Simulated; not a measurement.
# CdNa4P2, a composed functional: a self-consistent calculation at fixed positions

Program: an electronic-structure code (development build), plane waves with its own PAW datasets. The cell is strained, with displaced atoms. It was generated, and needn't be a real material.

## Input

Lengths are in Å, energies in eV and positions fractional. Keys for the starting density, mixing and convergence are left out.

```yaml
crystal:
  lattice:
    - [2.947799, 5.002031, -0.056685]
    - [-2.813329, 4.924395, -0.080596]
    - [-2.820294, 1.490093, 8.743307]
  atoms:
    - { symbol: Cd, position: [0.957458, 0.023461, 0.002003] }
    - { symbol: Na, position: [0.380591, 0.287869, 0.126785] }
    - { symbol: Na, position: [0.625582, 0.772623, 0.826314] }
    - { symbol: P, position: [0.182862, 0.747886, 0.285356] }
    - { symbol: P, position: [0.930593, 0.177639, 0.734361] }
    - { symbol: Na, position: [0.233618, 0.569771, 0.617223] }
    - { symbol: Na, position: [0.788519, 0.402454, 0.378297] }
kpoints:
  mp_grid: { grid: [3, 3, 1], shift: [0, 0, 0] }
magnetization:
  spin_polarized: false
scf:
  occupations: { method: fermi_dirac, width: 0.0969 }
hamiltonian:
  pseudopotentials: { kind: paw }
  xc: { preset: r2scan0, exx: 0.265 }
basis:
  ecutwfc: 500
```

## Result

The hybrid ran on the mesh above. Its free energy and density were then corrected to a 4×4×2 mesh, by adding the change that an r2SCAN run showed between the two meshes.

- Free energy: -15740.4500 eV per cell, -2248.6357 eV per atom (its zero depends on the PAW datasets)
- Valence electrons: 66
- k-points at the start of the run: 5
- Spin: not polarised

Electrons near each atom are the smooth valence density's integral over a sphere (radii in Å: Cd 1.40, Na 1.40, P 1.39). The spheres may overlap, only waves up to 11 Å⁻¹ are summed, and the values aren't ionic charges.

| Atom | Electrons |
|---|---|
| Cd 1 | 18.82 |
| Na 2 | 8.14 |
| Na 3 | 8.13 |
| P 4 | 4.19 |
| P 5 | 4.28 |
| Na 6 | 8.14 |
| Na 7 | 8.14 |

Long-wave Fourier components of the smooth valence density, as its integral over the cell times exp(-iG·r), in electrons:

| h k l | d, Å | Re | Im |
|---|---|---|---|
| 0 0 1 | 8.775 | 14.8 | 1.06 |
| 1 0 0 | 4.945 | 12.8 | 2.69 |
| 1 1 0 | 4.900 | 18.4 | 3.47 |
| 0 1 1 | 4.820 | 14.9 | -0.54 |
| 1 0 -1 | 4.718 | 10.2 | 4.02 |
| 0 1 0 | 4.644 | 4.14 | -3.05 |
| 1 1 1 | 4.599 | 8.95 | 0.64 |
| 0 0 2 | 4.388 | 6.34 | -0.91 |
| 1 1 -1 | 4.016 | 3.75 | 7.36 |
| 1 0 1 | 3.989 | 4.46 | 3.62 |
| 0 1 2 | 3.902 | 5.34 | -3.60 |
| 1 0 -2 | 3.653 | 36.0 | 0.09 |
| 0 1 -1 | 3.636 | 34.2 | -6.18 |
| 1 1 2 | 3.561 | 36.6 | 4.29 |

This state isn't known to be the ground state.
